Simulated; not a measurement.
# Te4Se3, a composed functional: a self-consistent calculation at fixed positions

Program: an electronic-structure code (development build), plane waves with its own PAW datasets. The cell is a known structure type with other elements put in, at an estimated volume. It was generated, and needn't be a real material.

## Input

Lengths are in Å, energies in eV and positions fractional. Keys for the starting density, mixing and convergence are left out.

```yaml
crystal:
  lattice:
    - [2.119266, 3.670671, 0.0]
    - [-2.119266, 3.670671, 0.0]
    - [0.0, -2.447114, 13.34201]
  atoms:
    - { symbol: Te, position: [0.142, 0.142, 0.426] }
    - { symbol: Te, position: [0.858, 0.858, 0.574] }
    - { symbol: Te, position: [0.287, 0.287, 0.861] }
    - { symbol: Te, position: [0.713, 0.713, 0.139] }
    - { symbol: Se, position: [0.0, 0.0, 0.0] }
    - { symbol: Se, position: [0.426, 0.426, 0.278] }
    - { symbol: Se, position: [0.574, 0.574, 0.722] }
kpoints:
  mp_grid: { grid: [5, 5, 2], shift: [0.0, 0.0, 0.5] }
magnetization:
  spin_polarized: false
scf:
  occupations: { method: fermi_dirac }
  lower_state_search: "off"
hamiltonian:
  pseudopotentials: { kind: paw }
  xc: { exchange: b88, correlation: lyp }
basis:
  ecutwfc: 420
```

## Result

- Free energy: -44428.2257 eV per cell, -6346.8894 eV per atom (its zero depends on the PAW datasets)
- Energy extrapolated to zero smearing: -44428.1515 eV per cell
- Valence electrons: 112
- k-points at the start of the run: 15
- Spin: not polarised

Electrons near each atom are the smooth valence density's integral over a sphere (radii in Å: Te 1.40, Se 1.40). The spheres may overlap, only waves up to 11 Å⁻¹ are summed, and the values aren't ionic charges.

| Atom | Electrons |
|---|---|
| Te 1 | 13.93 |
| Te 2 | 13.93 |
| Te 3 | 13.90 |
| Te 4 | 13.90 |
| Se 5 | 14.75 |
| Se 6 | 14.76 |
| Se 7 | 14.76 |

Long-wave Fourier components of the smooth valence density, as its integral over the cell times exp(-iG·r), in electrons:

| h k l | d, Å | Re | Im |
|---|---|---|---|
| 0 0 1 | 13.342 | 2.37 | 0.00 |
| 0 0 2 | 6.671 | -0.96 | 0.00 |
| 0 0 3 | 4.447 | 1.13 | 0.00 |
| 0 1 0 | 3.655 | -0.93 | 0.00 |
| 1 0 0 | 3.655 | -0.93 | 0.00 |
| 1 1 -1 | 3.655 | -0.93 | 0.00 |
| 0 1 -1 | 3.610 | 2.66 | 0.00 |
| 1 0 -1 | 3.610 | 2.66 | 0.00 |
| 1 1 0 | 3.610 | 2.66 | 0.00 |
| 0 1 1 | 3.446 | -1.47 | 0.00 |
| 1 0 1 | 3.446 | -1.47 | 0.00 |
| 1 1 -2 | 3.446 | -1.47 | 0.00 |
| 0 1 -2 | 3.337 | 3.66 | 0.00 |
| 1 0 -2 | 3.337 | 3.66 | 0.00 |

This state isn't known to be the ground state.
